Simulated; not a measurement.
# Al2I2, a composed functional: a self-consistent calculation at fixed positions

Program: an electronic-structure code (development build), plane waves with its own PAW datasets. The cell is a known structure type with other elements put in, then strained and with its atoms displaced. It was generated, and needn't be a real material.

## Input

Lengths are in Å, energies in eV and positions fractional. Keys for the starting density, mixing and convergence are left out.

```yaml
crystal:
  lattice:
    - [4.414966, -0.05656, -0.113688]
    - [2.283453, -6.214972, -0.068031]
    - [0.117517, -0.008609, -4.57225]
  atoms:
    - { symbol: Al, position: [0.409076, 0.206298, 0.783497] }
    - { symbol: Al, position: [0.589373, 0.825578, 0.243315] }
    - { symbol: I, position: [0.13102, 0.742344, 0.701774] }
    - { symbol: I, position: [0.848574, 0.278463, 0.229585] }
kpoints:
  mp_grid: { grid: [3, 2, 3], shift: [0, 0, 0] }
magnetization:
  spin_polarized: false
scf:
  occupations: { method: fermi_dirac }
hamiltonian:
  pseudopotentials: { kind: paw }
  xc:
    exchange: pbe
    correlation: pbe
    exx: { coeff: 0.457, omega: 0.224 }
basis:
  ecutwfc: 420
```

## Result

The hybrid ran on the mesh above. Its free energy and density were then corrected to a 5×3×4 mesh, by adding the change that a PBE run showed between the two meshes.

- Free energy: -16119.1448 eV per cell, -4029.7862 eV per atom (its zero depends on the PAW datasets)
- Valence electrons: 40
- k-points at the start of the run: 10
- Spin: not polarised

Electrons near each atom are the smooth valence density's integral over a sphere (radii in Å: Al 1.40, I 1.40). The spheres may overlap, only waves up to 11 Å⁻¹ are summed, and the values aren't ionic charges.

| Atom | Electrons |
|---|---|
| Al 1 | 1.61 |
| Al 2 | 1.59 |
| I 3 | 15.11 |
| I 4 | 15.11 |

Long-wave Fourier components of the smooth valence density, as the integral over the cell of the density times exp(-iG·r), in electrons:

| h k l | d, Å | Re | Im |
|---|---|---|---|
| 0 1 0 | 6.185 | -1.88 | 0.07 |
| 0 0 1 | 4.568 | -1.93 | -0.50 |
| 1 1 0 | 4.187 | 15.9 | 0.16 |
| 1 0 0 | 4.121 | 14.0 | 1.00 |
| 0 1 1 | 3.679 | -21.3 | -3.71 |
| 0 1 -1 | 3.670 | 21.2 | -6.49 |
| 1 1 1 | 3.166 | -16.7 | -3.42 |
| 1 0 1 | 3.134 | 14.9 | 4.16 |
| 0 2 0 | 3.093 | -20.6 | 2.74 |
| 1 2 0 | 3.050 | -16.1 | 1.06 |
| 1 1 -1 | 3.013 | 13.3 | -2.87 |
| 1 0 -1 | 2.991 | -17.0 | 2.53 |
| 1 -1 0 | 2.975 | -16.7 | -2.18 |
| 1 2 1 | 2.582 | -9.78 | -1.36 |

This state isn't known to be the ground state.
